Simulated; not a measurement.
# Pd2Si2Rb, PBE: a self-consistent calculation at fixed positions

Program: an electronic-structure code (development build), plane waves with its own PAW datasets. The cell is a known structure type with other elements put in, then strained and with its atoms displaced. It was generated, and needn't be a real material.

## Input

Lengths are in Å, energies in eV and positions fractional. Keys for the starting density, mixing and convergence are left out.

```yaml
crystal:
  lattice:
    - [0.062723, 4.38587, 0.067593]
    - [4.217112, 0.062723, 0.053004]
    - [2.077128, 2.144224, -5.065466]
  atoms:
    - { symbol: Pd, position: [0.725349, 0.256548, 0.496237] }
    - { symbol: Pd, position: [0.273117, 0.763065, 0.491317] }
    - { symbol: Si, position: [0.375867, 0.391476, 0.274082] }
    - { symbol: Si, position: [0.635469, 0.611429, 0.720677] }
    - { symbol: Rb, position: [0.983929, 0.015521, 0.995922] }
kpoints:
  mp_grid: { grid: [5, 5, 4], shift: [0.0, 0.5, 0.0] }
magnetization:
  spin_polarized: false
scf:
  occupations: { method: fermi_dirac }
  lower_state_search: "off"
hamiltonian:
  pseudopotentials: { kind: paw }
  xc: pbe
basis:
  ecutwfc: 420
```

## Result

- Free energy: -18485.4446 eV per cell, -3697.0889 eV per atom (its zero depends on the PAW datasets)
- Energy extrapolated to zero smearing: -18485.4106 eV per cell
- Valence electrons: 53
- k-points at the start of the run: 51
- Spin: not polarised

Electrons near each atom are the smooth valence density's integral over a sphere (radii in Å: Pd 1.40, Si 1.40, Rb 1.40). The spheres may overlap, only waves up to 11 Å⁻¹ are summed, and the values aren't ionic charges.

| Atom | Electrons |
|---|---|
| Pd 1 | 17.57 |
| Pd 2 | 17.54 |
| Si 3 | 3.60 |
| Si 4 | 3.55 |
| Rb 5 | 7.59 |

Long-wave Fourier components of the smooth valence density, as its integral over the cell times exp(-iG·r), in electrons:

| h k l | d, Å | Re | Im |
|---|---|---|---|
| 0 0 1 | 5.123 | -24.9 | -1.04 |
| 1 0 0 | 4.075 | -1.28 | 0.65 |
| 1 0 1 | 3.986 | 6.99 | 0.92 |
| 0 1 0 | 3.932 | 3.17 | -0.55 |
| 0 1 1 | 3.865 | 3.53 | -0.40 |
| 1 1 1 | 3.082 | -16.9 | 0.47 |
| 1 -1 0 | 2.995 | -16.8 | -0.79 |
| 1 0 -1 | 2.735 | 8.51 | 0.08 |
| 1 1 0 | 2.688 | 24.4 | -1.18 |
| 0 1 -1 | 2.685 | 3.88 | -0.39 |
| 1 0 2 | 2.655 | 2.17 | 0.31 |
| 0 1 2 | 2.623 | 4.36 | -0.13 |
| 1 1 2 | 2.597 | 23.1 | 0.62 |
| 1 -1 -1 | 2.590 | 23.1 | 1.15 |

This state isn't known to be the ground state.
